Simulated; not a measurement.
# Pd3Cm, r2SCAN +U: a self-consistent calculation at fixed positions

Program: an electronic-structure code (development build), plane waves with its own PAW datasets. The cell is strained, with displaced atoms. It was generated, and needn't be a real material.

## Input

Lengths are in Å, energies in eV and positions fractional. Keys for the starting density, mixing and convergence are left out.

```yaml
crystal:
  lattice:
    - [4.19652, -0.025767, -0.010737]
    - [-0.025767, 4.228082, 0.012434]
    - [-0.010737, 0.012434, 4.195991]
  atoms:
    - { symbol: Pd, position: [0.975831, 0.487386, 0.489212], spin: 1.0 }
    - { symbol: Pd, position: [0.568257, 0.953563, 0.527162], spin: -1.0 }
    - { symbol: Pd, position: [0.53662, 0.504986, 0.987912], spin: 1.0 }
    - { symbol: Cm, position: [0.016196, 0.00135, 0.012093], spin: -7.0 }
kpoints:
  mp_grid: { grid: [4, 4, 4], shift: [0.5, 0.0, 0.5] }
magnetization:
  spin_polarized: true
scf:
  occupations: { method: gaussian, width: 0.0286 }
hamiltonian:
  pseudopotentials: { kind: paw }
  xc: r2scan
  hubbard:
    projectors: all-electron-ortho-atomic
    sites:
      - { species: Cm, l: f, u_eff: 6.57 }
      - { species: Pd, l: d, u_eff: 1.19 }
basis:
  ecutwfc: 500
```

## Result

- Free energy: -37158.1504 eV per cell, -9289.5376 eV per atom (its zero depends on the PAW datasets)
- Energy extrapolated to zero smearing: -37158.1501 eV per cell
- Valence electrons: 72
- k-points at the start of the run: 32
- Spin: collinear
- Total spin moment of the cell: about -7.2 μB

Electrons near each atom are the smooth valence density's integral over a sphere (radii in Å: Pd 1.40, Cm 1.40). The spheres may overlap, only waves up to 11 Å⁻¹ are summed, and the values aren't ionic charges. The spin moments are the program's own, from other spheres that don't overlap.

| Atom | Electrons | Spin moment, μB |
|---|---|---|
| Pd 1 | 17.39 | 0.01 |
| Pd 2 | 17.41 | 0.02 |
| Pd 3 | 17.37 | 0.01 |
| Cm 4 | 15.41 | -6.83 |

Long-wave Fourier components of the smooth valence density, as its integral over the cell times exp(-iG·r), in electrons:

| h k l | d, Å | Re | Im |
|---|---|---|---|
| 0 1 0 | 4.228 | -2.39 | 3.33 |
| 1 0 0 | 4.196 | -0.39 | 10.2 |
| 0 0 1 | 4.196 | -1.69 | 1.60 |
| 1 -1 0 | 2.997 | 0.52 | 3.70 |
| 0 1 1 | 2.987 | -2.23 | -0.98 |
| 1 0 -1 | 2.975 | -1.98 | -0.67 |
| 0 1 -1 | 2.970 | -0.90 | -3.17 |
| 1 1 0 | 2.960 | -2.19 | -5.06 |
| 1 0 1 | 2.960 | -3.94 | -8.94 |
| 1 -1 -1 | 2.448 | 34.7 | -7.76 |
| 1 -1 1 | 2.430 | 32.3 | -8.55 |
| 1 1 1 | 2.420 | 34.8 | -3.24 |
| 1 1 -1 | 2.418 | 35.3 | -1.58 |
| 0 2 0 | 2.114 | 28.7 | 5.12 |

This state isn't known to be the ground state. An open f shell has many self-consistent states, and a run often ends in a higher one.
